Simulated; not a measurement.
# Hg4Na2, HSE06: a self-consistent calculation at fixed positions

Program: an electronic-structure code (development build), plane waves with its own PAW datasets. The cell is strained, with displaced atoms. It was generated, and needn't be a real material.

## Input

Lengths are in Å, energies in eV and positions fractional. Keys for the starting density, mixing and convergence are left out.

```yaml
crystal:
  lattice:
    - [2.491076, 4.317009, 0.001203]
    - [-2.503908, 4.32531, 3.204715]
    - [2.512587, -4.328536, 3.215819]
  atoms:
    - { symbol: Hg, position: [0.338089, 0.393342, 0.08926] }
    - { symbol: Hg, position: [0.328979, 0.909604, 0.586569] }
    - { symbol: Hg, position: [0.655819, 0.078254, 0.415479] }
    - { symbol: Hg, position: [0.689434, 0.594767, 0.907861] }
    - { symbol: Na, position: [0.981581, 0.003893, 0.994457] }
    - { symbol: Na, position: [0.983915, 0.514286, 0.483106] }
kpoints:
  mp_grid: { grid: [3, 2, 2], shift: [0, 0, 0] }
magnetization:
  spin_polarized: false
scf:
  occupations: { method: fermi_dirac }
hamiltonian:
  pseudopotentials: { kind: paw }
  xc: hse06
basis:
  ecutwfc: 420
```

## Result

The hybrid ran on the mesh above. Its free energy and density were then corrected to a 4×4×4 mesh, by adding the change that a PBE run showed between the two meshes.

- Free energy: -58241.2397 eV per cell, -9706.8733 eV per atom (its zero depends on the PAW datasets)
- Valence electrons: 98
- k-points at the start of the run: 8
- Spin: not polarised

Electrons near each atom are the smooth valence density's integral over a sphere (radii in Å: Hg 1.40, Na 1.40). The spheres may overlap, only waves up to 11 Å⁻¹ are summed, and the values aren't ionic charges.

| Atom | Electrons |
|---|---|
| Hg 1 | 18.61 |
| Hg 2 | 18.63 |
| Hg 3 | 18.62 |
| Hg 4 | 18.62 |
| Na 5 | 8.29 |
| Na 6 | 8.29 |

Long-wave Fourier components of the smooth valence density, as its integral over the cell times exp(-iG·r), in electrons:

| h k l | d, Å | Re | Im |
|---|---|---|---|
| 0 0 1 | 5.167 | -0.54 | -0.12 |
| 0 1 0 | 5.153 | 1.93 | 0.61 |
| 0 1 -1 | 4.335 | -11.7 | -2.92 |
| 1 1 -1 | 4.322 | -21.8 | -0.51 |
| 1 0 0 | 4.320 | -15.5 | 2.08 |
| 1 1 0 | 3.938 | -5.41 | 0.80 |
| 1 0 -1 | 3.936 | 3.25 | 0.34 |
| 0 1 1 | 3.210 | -39.0 | -1.88 |
| 1 1 -2 | 2.917 | -2.19 | 5.15 |
| 1 0 1 | 2.917 | 0.64 | 2.16 |
| 1 2 -1 | 2.913 | 2.99 | -1.85 |
| 1 -1 0 | 2.911 | 0.19 | -3.22 |
| 0 1 -2 | 2.638 | 3.95 | 1.33 |
| 0 2 -1 | 2.633 | -4.96 | 0.91 |

This state isn't known to be the ground state.
